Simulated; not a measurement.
# Os10Eu2, PBE: a self-consistent calculation at fixed positions

Program: an electronic-structure code (development build), plane waves with its own PAW datasets. The cell is a known structure type with other elements put in, at an estimated volume. It was generated, and needn't be a real material.

## Input

Lengths are in Å, energies in eV and positions fractional. Keys for the starting density, mixing and convergence are left out.

```yaml
crystal:
  lattice:
    - [0.0, 8.96802248, 0.0]
    - [5.17769553, 0.0, 0.0]
    - [0.0, 0.0, 4.13689463]
  atoms:
    - { symbol: Os, position: [0.33335, 0.99995, 0.0] }
    - { symbol: Os, position: [0.83335, 0.49995, 0.0] }
    - { symbol: Os, position: [0.16665, 0.49995, 0.0] }
    - { symbol: Os, position: [0.66665, 0.99995, 0.0] }
    - { symbol: Eu, position: [0.0, 0.0, 0.0] }
    - { symbol: Eu, position: [0.5, 0.5, 0.0] }
    - { symbol: Os, position: [0.0, 0.5, 0.5] }
    - { symbol: Os, position: [0.5, 0.0, 0.5] }
    - { symbol: Os, position: [0.25, 0.25, 0.5] }
    - { symbol: Os, position: [0.75, 0.75, 0.5] }
    - { symbol: Os, position: [0.25, 0.75, 0.5] }
    - { symbol: Os, position: [0.75, 0.25, 0.5] }
kpoints:
  mp_grid: { grid: [2, 4, 4], shift: [0.0, 0.0, 0.0] }
magnetization:
  spin_polarized: true
scf:
  occupations: { method: gaussian, width: 0.2533 }
hamiltonian:
  pseudopotentials: { kind: paw }
  xc: pbe
basis:
  ecutwfc: 420
```

## Result

- Free energy: -131372.3498 eV per cell, -10947.6958 eV per atom (its zero depends on the PAW datasets)
- Energy extrapolated to zero smearing: -131372.0891 eV per cell
- Valence electrons: 194
- k-points at the start of the run: 18
- Spin: collinear
- Total spin moment of the cell: about 12.4 μB

Electrons near each atom are the smooth valence density's integral over a sphere (radii in Å: Os 1.40, Eu 1.40). The spheres may overlap, only waves up to 11 Å⁻¹ are summed, and the values aren't ionic charges. The spin moments are the program's own, from other spheres that don't overlap.

| Atom | Electrons | Spin moment, μB |
|---|---|---|
| Os 1 | 15.32 | -0.06 |
| Os 2 | 15.32 | -0.06 |
| Os 3 | 15.32 | -0.06 |
| Os 4 | 15.32 | -0.06 |
| Eu 5 | 14.98 | 6.41 |
| Eu 6 | 14.98 | 6.41 |
| Os 7 | 15.39 | -0.09 |
| Os 8 | 15.39 | -0.09 |
| Os 9 | 15.39 | -0.08 |
| Os 10 | 15.39 | -0.08 |
| Os 11 | 15.39 | -0.08 |
| Os 12 | 15.39 | -0.08 |

Long-wave Fourier components of the smooth valence density, as its integral over the cell times exp(-iG·r), in electrons:

| h k l | d, Å | Re | Im |
|---|---|---|---|
| 1 1 0 | 4.484 | -23.2 | -0.01 |
| 1 -1 0 | 4.484 | -23.2 | 0.01 |
| 2 0 0 | 4.484 | -23.2 | 0.00 |
| 0 0 1 | 4.137 | 1.11 | 0.00 |
| 1 1 1 | 3.041 | 19.5 | -0.01 |
| 1 1 -1 | 3.041 | 19.5 | -0.01 |
| 1 -1 1 | 3.041 | 19.5 | 0.01 |
| 1 -1 -1 | 3.041 | 19.5 | 0.01 |
| 2 0 1 | 3.041 | 19.5 | 0.00 |
| 2 0 -1 | 3.041 | 19.5 | 0.00 |
| 0 2 0 | 2.589 | 31.7 | 0.02 |
| 3 1 0 | 2.589 | 31.7 | 0.01 |
| 3 -1 0 | 2.589 | 31.7 | -0.01 |
| 2 2 0 | 2.242 | 38.7 | -0.01 |

This state isn't known to be the ground state.
